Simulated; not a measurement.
# CuN, PBE: a self-consistent calculation at fixed positions

Program: an electronic-structure code (development build), plane waves with its own PAW datasets. The cell is a known structure type with other elements put in, at an estimated volume. It was generated, and needn't be a real material.

## Input

Lengths are in Å, energies in eV and positions fractional. Keys for the starting density, mixing and convergence are left out.

```yaml
crystal:
  lattice:
    - [0.0, 2.01536214, 2.01536214]
    - [2.01536214, 0.0, 2.01536214]
    - [2.01536214, 2.01536214, 0.0]
  atoms:
    - { symbol: Cu, position: [0.0, 0.0, 0.0], spin: 2.0 }
    - { symbol: "N", position: [0.5, 0.5, 0.5] }
kpoints:
  mp_grid: { grid: [8, 8, 8], shift: [0.0, 0.0, 0.0] }
magnetization:
  spin_polarized: true
scf:
  occupations: { method: fermi_dirac }
hamiltonian:
  pseudopotentials: { kind: paw }
  xc: pbe
basis:
  ecutwfc: 420
```

## Result

- Free energy: -7006.9465 eV per cell, -3503.4733 eV per atom (its zero depends on the PAW datasets)
- Energy extrapolated to zero smearing: -7006.9209 eV per cell
- Valence electrons: 24
- k-points at the start of the run: 29
- Spin: collinear, with every site's spin moment under 0.01 μB

Electrons near each atom are the smooth valence density's integral over a sphere (radii in Å: Cu 1.40, N 1.02). The spheres may overlap, only waves up to 11 Å⁻¹ are summed, and the values aren't ionic charges.

| Atom | Electrons |
|---|---|
| Cu 1 | 19.38 |
| N 2 | 4.87 |

Long-wave Fourier components of the smooth valence density, as its integral over the cell times exp(-iG·r), in electrons:

| h k l | d, Å | Re | Im |
|---|---|---|---|
| 0 0 1 | 2.327 | 10.0 | 0.00 |
| 0 1 0 | 2.327 | 10.0 | 0.00 |
| 1 0 0 | 2.327 | 10.0 | 0.00 |
| 1 1 1 | 2.327 | 10.0 | 0.00 |
| 0 1 1 | 2.015 | 13.5 | 0.00 |
| 1 0 1 | 2.015 | 13.5 | 0.00 |
| 1 1 0 | 2.015 | 13.5 | 0.00 |
| 0 1 -1 | 1.425 | 8.91 | 0.00 |
| 1 0 -1 | 1.425 | 8.91 | 0.00 |
| 1 1 2 | 1.425 | 8.91 | 0.00 |
| 1 2 1 | 1.425 | 8.91 | 0.00 |
| 1 -1 0 | 1.425 | 8.91 | 0.00 |
| 2 1 1 | 1.425 | 8.91 | 0.00 |
| 0 1 2 | 1.215 | 5.88 | 0.00 |

This state isn't known to be the ground state.
